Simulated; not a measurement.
# Nd4Ni3O8, LDA: a self-consistent calculation at fixed positions

Program: an electronic-structure code (development build), plane waves with its own PAW datasets. The cell is strained, with displaced atoms. It was generated, and needn't be a real material.

## Input

Lengths are in Å, energies in eV and positions fractional. Keys for the starting density, mixing and convergence are left out.

```yaml
crystal:
  lattice:
    - [0.189102, 3.947325, 0.049991]
    - [3.974731, 0.189102, -0.076371]
    - [2.32862, 1.906725, -12.805637]
  atoms:
    - { symbol: Nd, position: [0.430758, 0.422925, 0.136887] }
    - { symbol: Nd, position: [0.570609, 0.572527, 0.865953] }
    - { symbol: Nd, position: [0.292095, 0.303927, 0.402432] }
    - { symbol: Nd, position: [0.708601, 0.703983, 0.591813] }
    - { symbol: Ni, position: [0.997783, 0.000225, 0.998616] }
    - { symbol: Ni, position: [0.113858, 0.128339, 0.753222] }
    - { symbol: Ni, position: [0.882121, 0.872913, 0.250295] }
    - { symbol: O, position: [0.500945, 0.987438, 0.003057] }
    - { symbol: O, position: [0.003857, 0.506644, 0.995357] }
    - { symbol: O, position: [0.631883, 0.112663, 0.749142] }
    - { symbol: O, position: [0.131393, 0.628865, 0.752212] }
    - { symbol: O, position: [0.376092, 0.891472, 0.247152] }
    - { symbol: O, position: [0.892127, 0.362964, 0.252433] }
    - { symbol: O, position: [0.737597, 0.248868, 0.50034] }
    - { symbol: O, position: [0.250407, 0.744931, 0.505668] }
kpoints:
  mp_grid: { grid: [5, 5, 2], shift: [0.5, 0.5, 0.5] }
magnetization:
  spin_polarized: false
scf:
  occupations: { method: fermi_dirac }
  lower_state_search: "off"
hamiltonian:
  pseudopotentials: { kind: paw }
  xc: lda
basis:
  ecutwfc: 420
```

## Result

- Free energy: -50347.9719 eV per cell, -3356.5315 eV per atom (its zero depends on the PAW datasets)
- Energy extrapolated to zero smearing: -50346.8196 eV per cell
- Valence electrons: 158
- k-points at the start of the run: 25
- Spin: not polarised

Electrons near each atom are the smooth valence density's integral over a sphere (radii in Å: Nd 1.40, Ni 1.38, O 0.95). The spheres may overlap, only waves up to 11 Å⁻¹ are summed, and the values aren't ionic charges.

| Atom | Electrons |
|---|---|
| Nd 1 | 11.55 |
| Nd 2 | 11.54 |
| Nd 3 | 11.55 |
| Nd 4 | 11.63 |
| Ni 5 | 17.96 |
| Ni 6 | 17.98 |
| Ni 7 | 17.99 |
| O 8 | 5.60 |
| O 9 | 5.60 |
| O 10 | 5.62 |
| O 11 | 5.61 |
| O 12 | 5.63 |
| O 13 | 5.62 |
| O 14 | 5.67 |
| O 15 | 5.67 |

Long-wave Fourier components of the smooth valence density, as its integral over the cell times exp(-iG·r), in electrons:

| h k l | d, Å | Re | Im |
|---|---|---|---|
| 0 0 1 | 12.782 | 13.6 | -0.11 |
| 0 0 2 | 6.391 | -11.2 | 1.14 |
| 0 0 3 | 4.261 | 2.79 | 1.81 |
| 0 1 1 | 3.936 | 15.1 | 0.00 |
| 1 0 0 | 3.904 | 17.5 | 0.09 |
| 0 1 0 | 3.889 | 16.2 | 0.15 |
| 1 0 1 | 3.871 | 14.1 | 0.13 |
| 0 1 2 | 3.647 | 1.09 | 0.92 |
| 1 0 -1 | 3.610 | 3.61 | -0.83 |
| 0 1 -1 | 3.536 | 3.67 | 0.37 |
| 1 0 2 | 3.533 | -0.14 | 2.32 |
| 0 0 4 | 3.195 | 54.8 | -1.64 |
| 0 1 3 | 3.193 | -13.4 | 0.25 |
| 1 0 -2 | 3.160 | -13.8 | -0.72 |

This state isn't known to be the ground state.
